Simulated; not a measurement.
# Cu15Ba2As8, PBE: a self-consistent calculation at fixed positions

Program: an electronic-structure code (development build), plane waves with its own PAW datasets. The cell is a crystal's, with a point defect. It was generated, and needn't be a real material.

## Input

Lengths are in Å, energies in eV and positions fractional. Keys for the starting density, mixing and convergence are left out.

```yaml
crystal:
  lattice:
    - [-0.120032, -0.02024, 8.162698]
    - [5.251044, -5.300394, 1.974958]
    - [5.281251, 5.32048, 1.948299]
  atoms:
    - { symbol: Cu, position: [0.487321, 0.640203, 0.396232] }
    - { symbol: Cu, position: [0.99501, 0.642831, 0.392067] }
    - { symbol: Cu, position: [0.191438, 0.621266, 0.644985] }
    - { symbol: Cu, position: [0.68237, 0.598239, 0.662379] }
    - { symbol: Cu, position: [0.506494, 0.35235, 0.610393] }
    - { symbol: Cu, position: [0.3154, 0.376034, 0.348008] }
    - { symbol: Cu, position: [0.818728, 0.380953, 0.346734] }
    - { symbol: Cu, position: [0.390773, 0.532165, 0.893454] }
    - { symbol: Cu, position: [0.887067, 0.543745, 0.887892] }
    - { symbol: Cu, position: [0.340612, 0.108415, 0.540205] }
    - { symbol: Cu, position: [0.836393, 0.102691, 0.538916] }
    - { symbol: Cu, position: [0.097293, 0.457923, 0.113035] }
    - { symbol: Cu, position: [0.611158, 0.4591, 0.10594] }
    - { symbol: Cu, position: [0.160199, 0.883659, 0.450486] }
    - { symbol: Cu, position: [0.66871, 0.886289, 0.451116] }
    - { symbol: Ba, position: [0.995705, 0.999353, 0.999406] }
    - { symbol: Ba, position: [0.490951, 0.990963, 0.993904] }
    - { symbol: As, position: [0.377038, 0.810807, 0.6629] }
    - { symbol: As, position: [0.876581, 0.816361, 0.672071] }
    - { symbol: As, position: [0.204027, 0.333615, 0.806801] }
    - { symbol: As, position: [0.708803, 0.335637, 0.819957] }
    - { symbol: As, position: [0.126297, 0.19346, 0.324817] }
    - { symbol: As, position: [0.61285, 0.183824, 0.335702] }
    - { symbol: As, position: [0.280551, 0.667081, 0.184911] }
    - { symbol: As, position: [0.790004, 0.662108, 0.189829] }
kpoints:
  mp_grid: { grid: [3, 3, 3], shift: [0.0, 0.5, 0.0] }
magnetization:
  spin_polarized: false
scf:
  occupations: { method: fermi_dirac, width: 0.018 }
  lower_state_search: "off"
hamiltonian:
  pseudopotentials: { kind: paw }
  xc: pbe
basis:
  ecutwfc: 420
```

## Result

- Free energy: -150130.3177 eV per cell, -6005.2127 eV per atom (its zero depends on the PAW datasets)
- Energy extrapolated to zero smearing: -150130.3108 eV per cell
- Valence electrons: 425
- k-points at the start of the run: 14
- Spin: not polarised

Electrons near each atom are the smooth valence density's integral over a sphere (radii in Å: Cu 1.40, Ba 1.40, As 1.40). The spheres may overlap, only waves up to 11 Å⁻¹ are summed, and the values aren't ionic charges.

| Atom | Electrons |
|---|---|
| Cu 1 | 18.57 |
| Cu 2 | 18.55 |
| Cu 3 | 18.60 |
| Cu 4 | 18.59 |
| Cu 5 | 18.58 |
| Cu 6 | 18.61 |
| Cu 7 | 18.56 |
| Cu 8 | 18.59 |
| Cu 9 | 18.53 |
| Cu 10 | 18.57 |
| Cu 11 | 18.53 |
| Cu 12 | 18.60 |
| Cu 13 | 18.60 |
| Cu 14 | 18.57 |
| Cu 15 | 18.56 |
| Ba 16 | 7.31 |
| Ba 17 | 7.31 |
| As 18 | 14.23 |
| As 19 | 14.21 |
| As 20 | 14.12 |
| As 21 | 14.24 |
| As 22 | 14.12 |
| As 23 | 14.23 |
| As 24 | 14.22 |
| As 25 | 14.25 |

Long-wave Fourier components of the smooth valence density, as its integral over the cell times exp(-iG·r), in electrons:

| h k l | d, Å | Re | Im |
|---|---|---|---|
| 1 0 0 | 7.691 | -17.1 | 0.46 |
| 0 0 1 | 7.520 | -86.9 | -12.7 |
| 0 1 0 | 7.478 | -93.0 | 12.7 |
| 1 1 0 | 6.155 | 11.9 | 14.6 |
| 1 0 1 | 6.141 | 11.9 | -11.3 |
| 0 1 -1 | 5.310 | -43.6 | -15.7 |
| 0 1 1 | 5.294 | -66.3 | -6.28 |
| 1 1 1 | 5.262 | -16.4 | -4.40 |
| 1 0 -1 | 4.841 | 16.5 | 16.9 |
| 1 -1 0 | 4.812 | 8.93 | -17.3 |
| 1 1 -1 | 4.383 | -2.74 | -25.4 |
| 1 -1 1 | 4.356 | 3.71 | 16.9 |
| 2 0 0 | 3.845 | -40.2 | 3.45 |
| 2 1 0 | 3.815 | -15.2 | 10.3 |

This state isn't known to be the ground state.
